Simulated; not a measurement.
# NaCl2, B3LYP: a self-consistent calculation at fixed positions

Program: an electronic-structure code (development build), plane waves with its own PAW datasets. The cell is a known structure type with other elements put in, at an estimated volume. It was generated, and needn't be a real material.

## Input

Lengths are in Å, energies in eV and positions fractional. Keys for the starting density, mixing and convergence are left out.

```yaml
crystal:
  lattice:
    - [0.0, 3.29989, 3.29989]
    - [3.29989, 0.0, 3.29989]
    - [3.29989, 3.29989, 0.0]
  atoms:
    - { symbol: Na, position: [0.0, 0.0, 0.0] }
    - { symbol: Cl, position: [0.25, 0.25, 0.25] }
    - { symbol: Cl, position: [0.75, 0.75, 0.75] }
kpoints:
  mp_grid: { grid: [3, 3, 3], shift: [0, 0, 0] }
magnetization:
  spin_polarized: false
scf:
  occupations: { method: gaussian, width: 0.0164 }
hamiltonian:
  pseudopotentials: { kind: paw }
  xc: b3lyp
basis:
  ecutwfc: 420
```

## Result

The hybrid ran on the mesh above. Its free energy and density were then corrected to a 5×5×5 mesh, by adding the change that a BLYP run showed between the two meshes.

- Free energy: -3661.9216 eV per cell, -1220.6405 eV per atom (its zero depends on the PAW datasets)
- Valence electrons: 23
- k-points at the start of the run: 4
- Spin: not polarised

Electrons near each atom are the smooth valence density's integral over a sphere (radii in Å: Na 1.40, Cl 1.28). The spheres may overlap, only waves up to 11 Å⁻¹ are summed, and the values aren't ionic charges.

| Atom | Electrons |
|---|---|
| Na 1 | 8.25 |
| Cl 2 | 6.06 |
| Cl 3 | 6.06 |

Long-wave Fourier components of the smooth valence density, as its integral over the cell times exp(-iG·r), in electrons:

| h k l | d, Å | Re | Im |
|---|---|---|---|
| 0 0 1 | 3.810 | 7.21 | 0.00 |
| 0 1 0 | 3.810 | 7.21 | 0.00 |
| 1 0 0 | 3.810 | 7.21 | 0.00 |
| 1 1 1 | 3.810 | 7.21 | 0.00 |
| 0 1 1 | 3.300 | -1.00 | 0.00 |
| 1 0 1 | 3.300 | -1.00 | 0.00 |
| 1 1 0 | 3.300 | -1.00 | 0.00 |
| 1 2 1 | 2.333 | 10.2 | 0.00 |
| 2 1 1 | 2.333 | 10.2 | 0.00 |
| 0 1 -1 | 2.333 | 10.2 | 0.00 |
| 1 0 -1 | 2.333 | 10.2 | 0.00 |
| 1 1 2 | 2.333 | 10.2 | 0.00 |
| 1 -1 0 | 2.333 | 10.2 | 0.00 |
| 0 1 2 | 1.990 | 5.31 | 0.00 |

This state isn't known to be the ground state.
